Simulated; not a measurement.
# O8Be6Sr2, a composed functional: a self-consistent calculation at fixed positions

Program: an electronic-structure code (development build), plane waves with its own PAW datasets. The cell matches entry 2106976 of the Crystallography Open Database, at 0.980 times its volume per atom.

## Input

Lengths are in Å, energies in eV and positions fractional. Keys for the starting density, mixing and convergence are left out.

```yaml
crystal:
  lattice:
    - [4.565702, 0.0, 0.0]
    - [-2.282851, 3.954015, 0.0]
    - [0.0, 0.0, 8.870939]
  atoms:
    - { symbol: O, position: [0.66667, 0.33333, 0.25] }
    - { symbol: O, position: [0.33333, 0.66667, 0.75] }
    - { symbol: Be, position: [0.0, 0.0, 0.0] }
    - { symbol: Be, position: [0.0, 0.0, 0.5] }
    - { symbol: O, position: [0.66629, 0.0, 0.0] }
    - { symbol: O, position: [0.33371, 0.33371, 0.5] }
    - { symbol: O, position: [0.0, 0.66629, 0.0] }
    - { symbol: O, position: [0.66629, 0.0, 0.5] }
    - { symbol: O, position: [0.33371, 0.33371, 0.0] }
    - { symbol: O, position: [0.0, 0.66629, 0.5] }
    - { symbol: Sr, position: [0.33333, 0.66667, 0.25] }
    - { symbol: Sr, position: [0.66667, 0.33333, 0.75] }
    - { symbol: Be, position: [0.33333, 0.66667, 0.57075] }
    - { symbol: Be, position: [0.33334, 0.66667, 0.92925] }
    - { symbol: Be, position: [0.66667, 0.33333, 0.07075] }
    - { symbol: Be, position: [0.66667, 0.33334, 0.42925] }
kpoints:
  mp_grid: { grid: [5, 5, 2], shift: [0.0, 0.0, 0.0] }
magnetization:
  spin_polarized: false
scf:
  occupations: { method: fermi_dirac, width: 0.0688 }
  lower_state_search: "off"
hamiltonian:
  pseudopotentials: { kind: paw }
  xc: { exchange: r2scan, correlation: pbe }
basis:
  ecutwfc: 500
```

## Result

- Free energy: -12246.0465 eV per cell, -765.3779 eV per atom (its zero depends on the PAW datasets)
- Energy extrapolated to zero smearing: -12246.0465 eV per cell
- Valence electrons: 80
- k-points at the start of the run: 10
- Spin: not polarised

Electrons near each atom are the smooth valence density's integral over a sphere (radii in Å: O 0.95, Be 1.31, Sr 1.40). The spheres may overlap, only waves up to 11 Å⁻¹ are summed, and the values aren't ionic charges.

| Atom | Electrons |
|---|---|
| O 1 | 5.87 |
| O 2 | 5.87 |
| Be 3 | 5.07 |
| Be 4 | 5.07 |
| O 5 | 5.96 |
| O 6 | 5.96 |
| O 7 | 5.96 |
| O 8 | 5.96 |
| O 9 | 5.96 |
| O 10 | 5.96 |
| Sr 11 | 8.07 |
| Sr 12 | 8.07 |
| Be 13 | 4.68 |
| Be 14 | 4.68 |
| Be 15 | 4.68 |
| Be 16 | 4.68 |

Long-wave Fourier components of the smooth valence density, as its integral over the cell times exp(-iG·r), in electrons:

| h k l | d, Å | Re | Im |
|---|---|---|---|
| 0 0 2 | 4.436 | 13.2 | 0.00 |
| 0 1 0 | 3.954 | -11.6 | 0.00 |
| 1 0 0 | 3.954 | -11.6 | 0.00 |
| 1 -1 0 | 3.954 | -11.6 | 0.00 |
| 0 1 1 | 3.611 | -0.21 | 0.00 |
| 0 1 -1 | 3.611 | 0.21 | 0.00 |
| 1 0 1 | 3.611 | 0.21 | 0.00 |
| 1 0 -1 | 3.611 | -0.21 | 0.00 |
| 1 -1 1 | 3.611 | -0.21 | 0.00 |
| 1 -1 -1 | 3.611 | 0.21 | 0.00 |
| 0 1 2 | 2.951 | 9.63 | 0.00 |
| 0 1 -2 | 2.951 | 9.63 | 0.00 |
| 1 0 2 | 2.951 | 9.63 | 0.00 |
| 1 0 -2 | 2.951 | 9.63 | 0.00 |

This state isn't known to be the ground state.
